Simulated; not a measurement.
# La2Ge4Cd4, PBE: a self-consistent calculation at fixed positions

Program: an electronic-structure code (development build), plane waves with its own PAW datasets. The cell is a slab in vacuum. It was generated, and needn't be a real material.

## Input

Lengths are in Å, energies in eV and positions fractional. Keys for the starting density, mixing and convergence are left out.

```yaml
crystal:
  lattice:
    - [6.569041, 0.0, 0.0]
    - [-0.249852, 6.299037, 0.0]
    - [0.0, 0.0, 21.07381196]
  atoms:
    - { symbol: La, position: [0.15063, 0.738348, 0.43524183] }
    - { symbol: La, position: [0.362564, 0.24027, 0.57067147] }
    - { symbol: Ge, position: [0.297098, 0.255313, 0.40334421] }
    - { symbol: Ge, position: [0.546079, 0.740181, 0.54257409] }
    - { symbol: Ge, position: [0.975157, 0.277144, 0.46591849] }
    - { symbol: Ge, position: [0.191943, 0.754551, 0.59665579] }
    - { symbol: Cd, position: [0.614615, 0.502804, 0.44139639] }
    - { symbol: Cd, position: [0.897103, 0.008925, 0.5725776] }
    - { symbol: Cd, position: [0.613565, 0.973151, 0.43691098] }
    - { symbol: Cd, position: [0.881001, 0.536235, 0.56540643] }
kpoints:
  mp_grid: { grid: [3, 3, 1], shift: [0.5, 0.5, 0.0] }
magnetization:
  spin_polarized: false
scf:
  occupations: { method: cold, width: 0.1315 }
  lower_state_search: "off"
hamiltonian:
  pseudopotentials: { kind: paw }
  xc: pbe
efield:
  axis: 3
  dipole_correction: true
  amplitude: -0.132
basis:
  ecutwfc: 420
```

## Result

- Free energy: -62698.2405 eV per cell, -6269.8240 eV per atom (its zero depends on the PAW datasets)
- Energy extrapolated to zero smearing: -62698.2388 eV per cell
- Valence electrons: 158
- k-points at the start of the run: 5
- Spin: not polarised

Electrons near each atom are the smooth valence density's integral over a sphere (radii in Å: La 1.40, Ge 1.40, Cd 1.40). The spheres may overlap, only waves up to 11 Å⁻¹ are summed, and the values aren't ionic charges.

| Atom | Electrons |
|---|---|
| La 1 | 8.14 |
| La 2 | 8.11 |
| Ge 3 | 12.82 |
| Ge 4 | 12.97 |
| Ge 5 | 12.91 |
| Ge 6 | 12.95 |
| Cd 7 | 18.80 |
| Cd 8 | 18.77 |
| Cd 9 | 18.73 |
| Cd 10 | 18.88 |

Long-wave Fourier components of the smooth valence density, as its integral over the cell times exp(-iG·r), in electrons:

| h k l | d, Å | Re | Im |
|---|---|---|---|
| 0 0 1 | 21.074 | -142 | 2.98 |
| 0 0 2 | 10.537 | 99.1 | -4.48 |
| 0 0 3 | 7.025 | -43.1 | 3.70 |
| 1 0 0 | 6.564 | 1.11 | 15.3 |
| 0 1 0 | 6.299 | -2.89 | 6.60 |
| 1 0 1 | 6.267 | -2.10 | -0.21 |
| 1 0 -1 | 6.267 | 0.86 | -33.3 |
| 0 1 1 | 6.035 | -10.4 | -4.31 |
| 0 1 -1 | 6.035 | 17.1 | -7.68 |
| 1 0 2 | 5.571 | 1.76 | -8.55 |
| 1 0 -2 | 5.571 | -3.00 | 47.9 |
| 0 1 2 | 5.407 | 18.5 | 1.53 |
| 0 1 -2 | 5.407 | -27.3 | 7.07 |
| 0 0 4 | 5.269 | -10.5 | -0.78 |

This state isn't known to be the ground state.
